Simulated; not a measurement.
# Ag2Ir4O8, r2SCAN: a self-consistent calculation at fixed positions

Program: an electronic-structure code (development build), plane waves with its own PAW datasets. The cell is a known structure type with other elements put in, at an estimated volume. It was generated, and needn't be a real material.

## Input

Lengths are in Å, energies in eV and positions fractional. Keys for the starting density, mixing and convergence are left out.

```yaml
crystal:
  lattice:
    - [0.0, 4.31618289, 4.31618289]
    - [4.31618289, 0.0, 4.31618289]
    - [4.31618289, 4.31618289, 0.0]
  atoms:
    - { symbol: Ag, position: [0.0, 0.0, 0.0] }
    - { symbol: Ag, position: [0.25, 0.25, 0.25] }
    - { symbol: Ir, position: [0.625, 0.625, 0.625] }
    - { symbol: Ir, position: [0.125, 0.625, 0.625] }
    - { symbol: Ir, position: [0.625, 0.625, 0.125] }
    - { symbol: Ir, position: [0.625, 0.125, 0.625] }
    - { symbol: O, position: [0.3912, 0.3912, 0.3912] }
    - { symbol: O, position: [0.4236, 0.8588, 0.8588] }
    - { symbol: O, position: [0.3912, 0.3912, 0.8264] }
    - { symbol: O, position: [0.8588, 0.4236, 0.8588] }
    - { symbol: O, position: [0.8264, 0.3912, 0.3912] }
    - { symbol: O, position: [0.8588, 0.8588, 0.8588] }
    - { symbol: O, position: [0.3912, 0.8264, 0.3912] }
    - { symbol: O, position: [0.8588, 0.8588, 0.4236] }
kpoints:
  mp_grid: { grid: [4, 4, 4], shift: [0.0, 0.0, 0.0] }
magnetization:
  spin_polarized: false
scf:
  occupations: { method: fermi_dirac }
  lower_state_search: "off"
hamiltonian:
  pseudopotentials: { kind: paw }
  xc: r2scan
basis:
  ecutwfc: 500
```

## Result

- Free energy: -67537.3499 eV per cell, -4824.0964 eV per atom (its zero depends on the PAW datasets)
- Energy extrapolated to zero smearing: -67537.1607 eV per cell
- Valence electrons: 154
- k-points at the start of the run: 8
- Spin: not polarised

Electrons near each atom are the smooth valence density's integral over a sphere (radii in Å: Ag 1.40, Ir 1.40, O 0.95). The spheres may overlap, only waves up to 11 Å⁻¹ are summed, and the values aren't ionic charges.

| Atom | Electrons |
|---|---|
| Ag 1 | 18.28 |
| Ag 2 | 18.28 |
| Ir 3 | 16.51 |
| Ir 4 | 16.51 |
| Ir 5 | 16.51 |
| Ir 6 | 16.51 |
| O 7 | 5.80 |
| O 8 | 5.80 |
| O 9 | 5.80 |
| O 10 | 5.80 |
| O 11 | 5.80 |
| O 12 | 5.80 |
| O 13 | 5.80 |
| O 14 | 5.80 |

Long-wave Fourier components of the smooth valence density, as its integral over the cell times exp(-iG·r), in electrons:

| h k l | d, Å | Re | Im |
|---|---|---|---|
| 0 0 1 | 4.984 | -7.75 | 7.75 |
| 0 1 0 | 4.984 | -7.75 | 7.75 |
| 1 0 0 | 4.984 | -7.75 | 7.75 |
| 1 1 1 | 4.984 | -7.75 | -7.75 |
| 0 1 -1 | 3.052 | 27.0 | 0.00 |
| 1 0 -1 | 3.052 | 27.0 | 0.00 |
| 1 1 2 | 3.052 | 27.0 | 0.00 |
| 1 -1 0 | 3.052 | 27.0 | 0.00 |
| 1 2 1 | 3.052 | 27.0 | 0.00 |
| 2 1 1 | 3.052 | 27.0 | 0.00 |
| 0 1 2 | 2.603 | 22.2 | 22.2 |
| 0 2 1 | 2.603 | 22.2 | 22.2 |
| 1 0 2 | 2.603 | 22.2 | 22.2 |
| 1 1 -1 | 2.603 | 22.2 | -22.2 |

This state isn't known to be the ground state.
